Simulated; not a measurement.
# Ni2O6Y2, r2SCAN: a self-consistent calculation at fixed positions

Program: an electronic-structure code (development build), plane waves with its own PAW datasets. The cell is a known structure type with other elements put in, at an estimated volume. It was generated, and needn't be a real material.

## Input

Lengths are in Å, energies in eV and positions fractional. Keys for the starting density, mixing and convergence are left out.

```yaml
crystal:
  lattice:
    - [0.0, 3.81566308, 3.81566308]
    - [3.81566308, 0.0, 3.81566308]
    - [3.81566308, 3.81566308, 0.0]
  atoms:
    - { symbol: Ni, position: [0.0, 0.0, 0.0], spin: 0.77 }
    - { symbol: Ni, position: [0.5, 0.5, 0.5], spin: 0.77 }
    - { symbol: O, position: [0.75, 0.25, 0.25] }
    - { symbol: O, position: [0.25, 0.75, 0.75] }
    - { symbol: O, position: [0.25, 0.75, 0.25] }
    - { symbol: O, position: [0.75, 0.25, 0.75] }
    - { symbol: O, position: [0.25, 0.25, 0.75] }
    - { symbol: O, position: [0.75, 0.75, 0.25] }
    - { symbol: "Y", position: [0.25, 0.25, 0.25] }
    - { symbol: "Y", position: [0.75, 0.75, 0.75] }
kpoints:
  mp_grid: { grid: [4, 4, 4], shift: [0.0, 0.0, 0.0] }
magnetization:
  spin_polarized: true
scf:
  occupations: { method: fermi_dirac, width: 0.0386 }
  lower_state_search: "off"
hamiltonian:
  pseudopotentials: { kind: paw }
  xc: r2scan
basis:
  ecutwfc: 500
```

## Result

- Free energy: -22828.7358 eV per cell, -2282.8736 eV per atom (its zero depends on the PAW datasets)
- Valence electrons: 94
- Spin: collinear
- Total spin moment of the cell: about 1.7 μB

Electrons near each atom are the smooth valence density's integral over a sphere (radii in Å: Ni 1.38, O 0.95, Y 1.40). The spheres may overlap, only waves up to 11 Å⁻¹ are summed, and the values aren't ionic charges. The spin moments are the program's own, from other spheres that don't overlap.

| Atom | Electrons | Spin moment, μB |
|---|---|---|
| Ni 1 | 18.74 | 0.85 |
| Ni 2 | 18.74 | 0.85 |
| O 3 | 5.71 | -0.02 |
| O 4 | 5.71 | -0.02 |
| O 5 | 5.71 | -0.02 |
| O 6 | 5.71 | -0.02 |
| O 7 | 5.71 | -0.02 |
| O 8 | 5.71 | -0.02 |
| Y 9 | 8.55 | 0.00 |
| Y 10 | 8.55 | 0.00 |

Long-wave Fourier components of the smooth valence density, as the integral over the cell of the density times exp(-iG·r), in electrons:

| h k l | d, Å | Re | Im |
|---|---|---|---|
| 0 1 1 | 3.816 | 26.7 | 0.00 |
| 1 0 1 | 3.816 | 26.7 | 0.00 |
| 1 1 0 | 3.816 | 26.7 | 0.00 |
| 0 1 -1 | 2.698 | 26.1 | 0.00 |
| 1 0 -1 | 2.698 | 26.1 | 0.00 |
| 1 1 2 | 2.698 | 26.1 | 0.00 |
| 1 2 1 | 2.698 | 26.1 | 0.00 |
| 1 -1 0 | 2.698 | 26.1 | 0.00 |
| 2 1 1 | 2.698 | 26.1 | 0.00 |
| 0 0 2 | 2.203 | -4.90 | 0.00 |
| 0 2 0 | 2.203 | -4.90 | 0.00 |
| 2 0 0 | 2.203 | -4.90 | 0.00 |
| 2 2 2 | 2.203 | -4.90 | 0.00 |
| 0 2 2 | 1.908 | 42.0 | 0.00 |

This state isn't known to be the ground state.
